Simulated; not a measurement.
# C4B4Tb2, a composed functional: a self-consistent calculation at fixed positions

Program: an electronic-structure code (development build), plane waves with its own PAW datasets. The cell is strained, with displaced atoms. It was generated, and needn't be a real material.

## Input

Lengths are in Å, energies in eV and positions fractional. Keys for the starting density, mixing and convergence are left out.

```yaml
crystal:
  lattice:
    - [5.316312, -0.05205, 0.014848]
    - [-0.05205, 5.440382, -0.022856]
    - [0.00995, -0.015317, 3.543512]
  atoms:
    - { symbol: C, position: [0.157609, 0.661187, 0.493635] }
    - { symbol: C, position: [0.337371, 0.163035, 0.497045] }
    - { symbol: C, position: [0.838269, 0.336428, 0.492846] }
    - { symbol: C, position: [0.666636, 0.835855, 0.492108] }
    - { symbol: B, position: [0.359033, 0.869317, 0.50085] }
    - { symbol: B, position: [0.140056, 0.365469, 0.499301] }
    - { symbol: B, position: [0.637504, 0.141805, 0.506285] }
    - { symbol: B, position: [0.859686, 0.636234, 0.497874] }
    - { symbol: Tb, position: [0.995985, 0.990453, 0.009191] }
    - { symbol: Tb, position: [0.508905, 0.49938, 0.00057] }
kpoints:
  mp_grid: { grid: [4, 4, 5], shift: [0.5, 0.5, 0.0] }
magnetization:
  spin_polarized: false
scf:
  occupations: { method: fermi_dirac }
  lower_state_search: standard
hamiltonian:
  pseudopotentials: { kind: paw }
  xc: { exchange: r2scan, correlation: pbe }
basis:
  ecutwfc: 500
```

## Result

- Free energy: -21539.5029 eV per cell, -2153.9503 eV per atom (its zero depends on the PAW datasets)
- Energy extrapolated to zero smearing: -21539.3963 eV per cell
- Valence electrons: 66
- k-points at the start of the run: 40
- Spin: not polarised

Electrons near each atom are the smooth valence density's integral over a sphere (radii in Å: C 1.06, B 1.15, Tb 1.40). The spheres may overlap, only waves up to 11 Å⁻¹ are summed, and the values aren't ionic charges.

| Atom | Electrons |
|---|---|
| C 1 | 4.34 |
| C 2 | 4.35 |
| C 3 | 4.37 |
| C 4 | 4.30 |
| B 5 | 3.71 |
| B 6 | 3.76 |
| B 7 | 3.80 |
| B 8 | 3.86 |
| Tb 9 | 16.91 |
| Tb 10 | 16.91 |

Long-wave Fourier components of the smooth valence density, as its integral over the cell times exp(-iG·r), in electrons:

| h k l | d, Å | Re | Im |
|---|---|---|---|
| 0 1 0 | 5.439 | -0.10 | 0.80 |
| 1 0 0 | 5.316 | 0.19 | 1.35 |
| 1 -1 0 | 3.839 | 21.0 | -1.55 |
| 1 1 0 | 3.765 | 20.6 | 0.56 |
| 0 0 1 | 3.543 | 8.02 | -1.20 |
| 0 1 -1 | 2.981 | -0.13 | 1.27 |
| 0 1 1 | 2.958 | 0.16 | 0.16 |
| 1 0 1 | 2.956 | -0.06 | 0.16 |
| 1 0 -1 | 2.941 | -0.21 | 1.57 |
| 0 2 0 | 2.720 | 16.4 | 1.33 |
| 2 0 0 | 2.658 | 15.9 | -0.63 |
| 1 -1 1 | 2.617 | 24.7 | -1.39 |
| 1 -1 -1 | 2.591 | 24.3 | -0.23 |
| 1 1 -1 | 2.583 | 24.4 | 0.79 |

This state isn't known to be the ground state.
